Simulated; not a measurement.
# TiRb2Cl6, a composed functional: a self-consistent calculation at fixed positions

Program: an electronic-structure code (development build), plane waves with its own PAW datasets. The cell is a slab in vacuum. It was generated, and needn't be a real material.

## Input

Lengths are in Å, energies in eV and positions fractional. Keys for the starting density, mixing and convergence are left out.

```yaml
crystal:
  lattice:
    - [6.88118, 0.0, 0.0]
    - [3.571289, 5.53267, 0.0]
    - [0.0, 0.0, 19.85167462]
  atoms:
    - { symbol: Ti, position: [0.169528, 0.166316, 0.49678946] }
    - { symbol: Rb, position: [0.502208, 0.498441, 0.57182454] }
    - { symbol: Rb, position: [0.820133, 0.853818, 0.42864867] }
    - { symbol: Cl, position: [0.322658, 0.323736, 0.42817547] }
    - { symbol: Cl, position: [0.025438, 0.473133, 0.57168158] }
    - { symbol: Cl, position: [0.024303, 0.008831, 0.57044997] }
    - { symbol: Cl, position: [0.325834, 0.865493, 0.43416337] }
    - { symbol: Cl, position: [0.48247, 0.02312, 0.56713328] }
    - { symbol: Cl, position: [0.859858, 0.320075, 0.43425201] }
kpoints:
  mp_grid: { grid: [3, 3, 1], shift: [0.5, 0.5, 0.0] }
magnetization:
  spin_polarized: false
scf:
  occupations: { method: fermi_dirac, width: 0.0203 }
  lower_state_search: "off"
hamiltonian:
  pseudopotentials: { kind: paw }
  xc: { exchange: { rpw86: 0.65, slater: 0.35 }, correlation: pbesol }
efield:
  axis: 3
  dipole_correction: true
  amplitude: 0.238
basis:
  ecutwfc: 420
```

## Result

- Free energy: -15448.1209 eV per cell, -1716.4579 eV per atom (its zero depends on the PAW datasets)
- Energy extrapolated to zero smearing: -15448.1209 eV per cell
- Valence electrons: 72
- k-points at the start of the run: 5
- Spin: not polarised

Electrons near each atom are the smooth valence density's integral over a sphere (radii in Å: Ti 1.40, Rb 1.40, Cl 1.28). The spheres may overlap, only waves up to 11 Å⁻¹ are summed, and the values aren't ionic charges.

| Atom | Electrons |
|---|---|
| Ti 1 | 11.74 |
| Rb 2 | 7.44 |
| Rb 3 | 7.44 |
| Cl 4 | 6.27 |
| Cl 5 | 6.26 |
| Cl 6 | 6.25 |
| Cl 7 | 6.36 |
| Cl 8 | 6.26 |
| Cl 9 | 6.30 |

Long-wave Fourier components of the smooth valence density, as its integral over the cell times exp(-iG·r), in electrons:

| h k l | d, Å | Re | Im |
|---|---|---|---|
| 0 0 1 | 19.852 | -65.2 | 0.00 |
| 0 0 2 | 9.926 | 47.2 | 0.11 |
| 0 0 3 | 6.617 | -23.7 | -0.39 |
| 1 1 0 | 5.905 | -6.48 | -9.72 |
| 1 0 0 | 5.781 | 5.15 | -10.9 |
| 1 1 1 | 5.660 | 6.88 | 11.3 |
| 1 1 -1 | 5.660 | 5.59 | 8.01 |
| 1 0 1 | 5.551 | -4.12 | 9.58 |
| 1 0 -1 | 5.551 | -5.92 | 11.5 |
| 0 1 0 | 5.533 | 6.90 | -11.5 |
| 0 1 1 | 5.330 | -6.32 | 9.26 |
| 0 1 -1 | 5.330 | -7.12 | 12.9 |
| 1 1 2 | 5.075 | -6.54 | -12.1 |
| 1 1 -2 | 5.075 | -4.64 | -6.63 |

This state isn't known to be the ground state.
